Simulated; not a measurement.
# PrBi, HSE06: a self-consistent calculation at fixed positions

Program: an electronic-structure code (development build), plane waves with its own PAW datasets. The cell is a known structure type with other elements put in, at an estimated volume. It was generated, and needn't be a real material.

## Input

Lengths are in Å, energies in eV and positions fractional. Keys for the starting density, mixing and convergence are left out.

```yaml
crystal:
  lattice:
    - [0.0, 3.17266, 3.17266]
    - [3.17266, 0.0, 3.17266]
    - [3.17266, 3.17266, 0.0]
  atoms:
    - { symbol: Pr, position: [0.0, 0.0, 0.0], spin: 2.0 }
    - { symbol: Bi, position: [0.5, 0.5, 0.5] }
kpoints:
  mp_grid: { grid: [3, 3, 3], shift: [0, 0, 0] }
magnetization:
  spin_polarized: true
scf:
  occupations: { method: fermi_dirac }
hamiltonian:
  pseudopotentials: { kind: paw }
  xc: hse06
basis:
  ecutwfc: 420
```

## Result

The hybrid ran on the mesh above. Its free energy and density were then corrected to a 5×5×5 mesh, by adding the change that a PBE run showed between the two meshes.

- Free energy: -19340.2358 eV per cell, -9670.1179 eV per atom (its zero depends on the PAW datasets)
- Valence electrons: 28
- Spin: collinear
- Total spin moment of the cell: about 2.1 μB

Electrons near each atom are the smooth valence density's integral over a sphere (radii in Å: Pr 1.40, Bi 1.40). The spheres may overlap, only waves up to 11 Å⁻¹ are summed, and the values aren't ionic charges. The spin moments are the program's own, from other spheres that don't overlap.

| Atom | Electrons | Spin moment, μB |
|---|---|---|
| Pr 1 | 10.35 | 2.07 |
| Bi 2 | 13.13 | -0.03 |

Long-wave Fourier components of the smooth valence density, as its integral over the cell times exp(-iG·r), in electrons:

| h k l | d, Å | Re | Im |
|---|---|---|---|
| 0 0 1 | 3.663 | -2.58 | 0.00 |
| 0 1 0 | 3.663 | -2.58 | 0.00 |
| 1 0 0 | 3.663 | -2.57 | 0.00 |
| 1 1 1 | 3.663 | -2.58 | 0.00 |
| 0 1 1 | 3.173 | 14.4 | 0.00 |
| 1 0 1 | 3.173 | 14.4 | 0.00 |
| 1 1 0 | 3.173 | 14.4 | 0.00 |
| 0 1 -1 | 2.243 | 8.58 | 0.00 |
| 1 0 -1 | 2.243 | 8.59 | 0.00 |
| 1 1 2 | 2.243 | 8.58 | 0.00 |
| 1 2 1 | 2.243 | 8.58 | 0.00 |
| 1 -1 0 | 2.243 | 8.59 | 0.00 |
| 2 1 1 | 2.243 | 8.59 | 0.00 |
| 0 1 2 | 1.913 | -1.79 | 0.00 |

This state isn't known to be the ground state. A hybrid can settle in a wrong state on a partly filled d or f shell, so these values are doubtful.
